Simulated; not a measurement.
# Tl2Au6Rb4, r2SCAN: a self-consistent calculation at fixed positions

Program: an electronic-structure code (development build), plane waves with its own PAW datasets. The cell is strained, with displaced atoms. It was generated, and needn't be a real material.

## Input

Lengths are in Å, energies in eV and positions fractional. Keys for the starting density, mixing and convergence are left out.

```yaml
crystal:
  lattice:
    - [5.549426, 0.061159, 0.071429]
    - [0.07285, 6.546677, 0.021696]
    - [0.11415, 0.029108, 9.058433]
  atoms:
    - { symbol: Tl, position: [0.258317, 0.508111, 0.581135] }
    - { symbol: Tl, position: [0.740978, 0.503397, 0.422759] }
    - { symbol: Au, position: [0.254675, 0.188071, 0.764816] }
    - { symbol: Au, position: [0.216897, 0.796923, 0.781125] }
    - { symbol: Au, position: [0.73116, 0.807707, 0.223935] }
    - { symbol: Au, position: [0.734596, 0.187868, 0.201416] }
    - { symbol: Au, position: [0.01814, 0.994364, 0.000744] }
    - { symbol: Au, position: [0.502708, 0.021324, 0.008719] }
    - { symbol: Rb, position: [0.237841, 0.000967, 0.405829] }
    - { symbol: Rb, position: [0.753214, 0.016395, 0.644583] }
    - { symbol: Rb, position: [0.253381, 0.473006, 0.127603] }
    - { symbol: Rb, position: [0.751442, 0.515364, 0.890567] }
kpoints:
  mp_grid: { grid: [3, 3, 2], shift: [0.0, 0.5, 0.0] }
magnetization:
  spin_polarized: false
scf:
  occupations: { method: cold, width: 0.0235 }
  lower_state_search: "off"
hamiltonian:
  pseudopotentials: { kind: paw }
  xc: r2scan
basis:
  ecutwfc: 500
```

## Result

- Free energy: -115012.5675 eV per cell, -9584.3806 eV per atom (its zero depends on the PAW datasets)
- Energy extrapolated to zero smearing: -115012.5675 eV per cell
- Valence electrons: 176
- k-points at the start of the run: 10
- Spin: not polarised

Electrons near each atom are the smooth valence density's integral over a sphere (radii in Å: Tl 1.40, Au 1.40, Rb 1.40). The spheres may overlap, only waves up to 11 Å⁻¹ are summed, and the values aren't ionic charges.

| Atom | Electrons |
|---|---|
| Tl 1 | 11.43 |
| Tl 2 | 11.36 |
| Au 3 | 18.00 |
| Au 4 | 18.04 |
| Au 5 | 18.01 |
| Au 6 | 18.10 |
| Au 7 | 17.98 |
| Au 8 | 18.01 |
| Rb 9 | 7.49 |
| Rb 10 | 7.51 |
| Rb 11 | 7.49 |
| Rb 12 | 7.49 |

Long-wave Fourier components of the smooth valence density, as its integral over the cell times exp(-iG·r), in electrons:

| h k l | d, Å | Re | Im |
|---|---|---|---|
| 0 0 1 | 9.056 | 28.4 | 1.00 |
| 0 1 0 | 6.545 | 35.5 | -1.49 |
| 1 0 0 | 5.547 | -1.29 | -1.40 |
| 0 1 1 | 5.320 | 34.8 | -2.41 |
| 0 1 -1 | 5.290 | 36.0 | -2.55 |
| 1 0 1 | 4.785 | 53.3 | 9.73 |
| 1 0 -1 | 4.678 | -52.6 | -3.71 |
| 0 0 2 | 4.528 | -13.3 | -7.47 |
| 1 1 0 | 4.279 | 0.66 | 4.99 |
| 1 -1 0 | 4.187 | 1.75 | -6.01 |
| 1 1 1 | 3.904 | 7.95 | 7.53 |
| 1 1 -1 | 3.834 | -7.11 | 0.00 |
| 1 -1 1 | 3.822 | 11.3 | -1.93 |
| 1 -1 -1 | 3.778 | -16.9 | -3.12 |

This state isn't known to be the ground state.
